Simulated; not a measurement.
# Li4Y4O8, PBE: a self-consistent calculation at fixed positions

Program: an electronic-structure code (development build), plane waves with its own PAW datasets. The cell is disordered. It was generated, and needn't be a real material.

## Input

Lengths are in Å, energies in eV and positions fractional. Keys for the starting density, mixing and convergence are left out.

```yaml
crystal:
  lattice:
    - [6.279937, -0.135419, 0.263312]
    - [0.075903, 6.550496, -0.087598]
    - [0.046835, -0.630691, 5.61369]
  atoms:
    - { symbol: Li, position: [0.399693, 0.259542, 0.472753] }
    - { symbol: Li, position: [0.907687, 0.86235, 0.831167] }
    - { symbol: Li, position: [0.082584, 0.202693, 0.811187] }
    - { symbol: Li, position: [0.393594, 0.482217, 0.045728] }
    - { symbol: "Y", position: [0.362228, 0.830984, 0.75793] }
    - { symbol: "Y", position: [0.104061, 0.94411, 0.311296] }
    - { symbol: "Y", position: [0.610298, 0.845273, 0.243847] }
    - { symbol: "Y", position: [0.78626, 0.366566, 0.226338] }
    - { symbol: O, position: [0.571417, 0.227702, 0.88362] }
    - { symbol: O, position: [0.168363, 0.280019, 0.166015] }
    - { symbol: O, position: [0.550928, 0.488196, 0.710688] }
    - { symbol: O, position: [0.698381, 0.212826, 0.606276] }
    - { symbol: O, position: [0.124105, 0.563444, 0.270211] }
    - { symbol: O, position: [0.238746, 0.469496, 0.726141] }
    - { symbol: O, position: [0.04585, 0.556698, 0.563435] }
    - { symbol: O, position: [0.381391, 0.122465, 0.082636] }
kpoints:
  mp_grid: { grid: [3, 3, 3], shift: [0.5, 0.5, 0.0] }
magnetization:
  spin_polarized: false
scf:
  occupations: { method: fermi_dirac }
  lower_state_search: "off"
hamiltonian:
  pseudopotentials: { kind: paw }
  xc: pbe
basis:
  ecutwfc: 420
```

## Result

- Free energy: -20739.2084 eV per cell, -1296.2005 eV per atom (its zero depends on the PAW datasets)
- Energy extrapolated to zero smearing: -20739.0343 eV per cell
- Valence electrons: 104
- k-points at the start of the run: 14
- Spin: not polarised

Electrons near each atom are the smooth valence density's integral over a sphere (radii in Å: Li 1.40, Y 1.40, O 0.95). The spheres may overlap, only waves up to 11 Å⁻¹ are summed, and the values aren't ionic charges.

| Atom | Electrons |
|---|---|
| Li 1 | 3.10 |
| Li 2 | 2.67 |
| Li 3 | 2.90 |
| Li 4 | 3.39 |
| Y 5 | 8.92 |
| Y 6 | 8.98 |
| Y 7 | 8.99 |
| Y 8 | 8.81 |
| O 9 | 5.46 |
| O 10 | 5.55 |
| O 11 | 5.42 |
| O 12 | 5.44 |
| O 13 | 5.48 |
| O 14 | 5.50 |
| O 15 | 5.41 |
| O 16 | 5.55 |

Long-wave Fourier components of the smooth valence density, as the integral over the cell of the density times exp(-iG·r), in electrons:

| h k l | d, Å | Re | Im |
|---|---|---|---|
| 0 1 0 | 6.500 | -4.89 | -9.43 |
| 1 0 0 | 6.278 | -7.06 | -11.2 |
| 0 0 1 | 5.598 | 0.23 | -5.71 |
| 0 1 -1 | 4.529 | 5.68 | 0.43 |
| 1 -1 0 | 4.525 | -10.9 | -2.51 |
| 1 1 0 | 4.507 | 0.65 | 4.01 |
| 1 0 1 | 4.289 | -5.92 | -15.2 |
| 1 0 -1 | 4.075 | -10.8 | 9.54 |
| 0 1 1 | 4.003 | 5.19 | -12.7 |
| 1 -1 1 | 3.753 | 5.60 | -2.99 |
| 1 1 -1 | 3.598 | 2.73 | -15.5 |
| 1 1 1 | 3.429 | -12.8 | 8.96 |
| 1 -1 -1 | 3.324 | 7.80 | 1.29 |
| 0 2 0 | 3.250 | -0.03 | 10.8 |

This state isn't known to be the ground state.
